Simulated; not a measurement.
# Sb4Cu2Pr2, r2SCAN +U: a self-consistent calculation at fixed positions

Program: an electronic-structure code (development build), plane waves with its own PAW datasets. The cell is strained, with displaced atoms. It was generated, and needn't be a real material.

## Input

Lengths are in Å, energies in eV and positions fractional. Keys for the starting density, mixing and convergence are left out.

```yaml
crystal:
  lattice:
    - [4.269708, 0.014351, -0.084711]
    - [0.014351, 4.356416, 0.117064]
    - [-0.199972, 0.276347, 10.166276]
  atoms:
    - { symbol: Sb, position: [0.258953, 0.221936, 0.65732], spin: 0.0 }
    - { symbol: Sb, position: [0.798258, 0.749631, 0.343655], spin: 0.0 }
    - { symbol: Cu, position: [0.724418, 0.306054, 0.986193], spin: 1.0 }
    - { symbol: Cu, position: [0.233816, 0.790106, 0.01361], spin: -1.0 }
    - { symbol: Pr, position: [0.223216, 0.246338, 0.255715], spin: 2.0 }
    - { symbol: Pr, position: [0.747921, 0.769522, 0.735085], spin: -2.0 }
    - { symbol: Sb, position: [0.797688, 0.202058, 0.500774], spin: 0.0 }
    - { symbol: Sb, position: [0.266158, 0.743505, 0.52255], spin: 0.0 }
kpoints:
  mp_grid: { grid: [4, 4, 2], shift: [0.5, 0.5, 0.0] }
magnetization:
  spin_polarized: true
scf:
  occupations: { method: cold, width: 0.0464 }
hamiltonian:
  pseudopotentials: { kind: paw }
  xc: r2scan
  hubbard:
    projectors: all-electron-ortho-atomic
    sites:
      - { species: Cu, l: d, u_eff: 5.79 }
      - { species: Pr, l: f, u_eff: 6.18 }
basis:
  ecutwfc: 500
```

## Result

- Free energy: -53146.6008 eV per cell, -6643.3251 eV per atom (its zero depends on the PAW datasets)
- Energy extrapolated to zero smearing: -53146.6014 eV per cell
- Valence electrons: 124
- k-points at the start of the run: 16
- Spin: collinear
- Total spin moment of the cell: about 0.1 μB

Electrons near each atom are the smooth valence density's integral over a sphere (radii in Å: Sb 1.40, Cu 1.40, Pr 1.40). The spheres may overlap, only waves up to 11 Å⁻¹ are summed, and the values aren't ionic charges. The spin moments are the program's own, from other spheres that don't overlap.

| Atom | Electrons | Spin moment, μB |
|---|---|---|
| Sb 1 | 13.68 | 0.01 |
| Sb 2 | 13.51 | -0.01 |
| Cu 3 | 18.15 | 0.00 |
| Cu 4 | 18.14 | 0.00 |
| Pr 5 | 10.45 | 2.07 |
| Pr 6 | 10.58 | -2.05 |
| Sb 7 | 13.70 | 0.00 |
| Sb 8 | 13.69 | 0.00 |

Long-wave Fourier components of the smooth valence density, as its integral over the cell times exp(-iG·r), in electrons:

| h k l | d, Å | Re | Im |
|---|---|---|---|
| 0 0 1 | 10.149 | -8.45 | 2.10 |
| 0 0 2 | 5.075 | 29.8 | -4.50 |
| 0 1 0 | 4.351 | 4.53 | 1.19 |
| 1 0 0 | 4.267 | 5.23 | -0.88 |
| 0 1 1 | 4.080 | -1.81 | 1.05 |
| 1 0 -1 | 3.991 | -5.62 | 5.06 |
| 0 1 -1 | 3.923 | -9.39 | -2.02 |
| 1 0 1 | 3.879 | -3.23 | -5.14 |
| 0 1 2 | 3.396 | -8.87 | -2.60 |
| 0 0 3 | 3.383 | 33.1 | 4.27 |
| 1 0 -2 | 3.332 | 22.3 | -2.72 |
| 0 1 -2 | 3.218 | 7.35 | 3.84 |
| 1 0 2 | 3.204 | -23.6 | 2.96 |
| 1 1 0 | 3.059 | 18.3 | -4.45 |

This state isn't known to be the ground state. An open f shell has many self-consistent states, and a run often ends in a higher one.
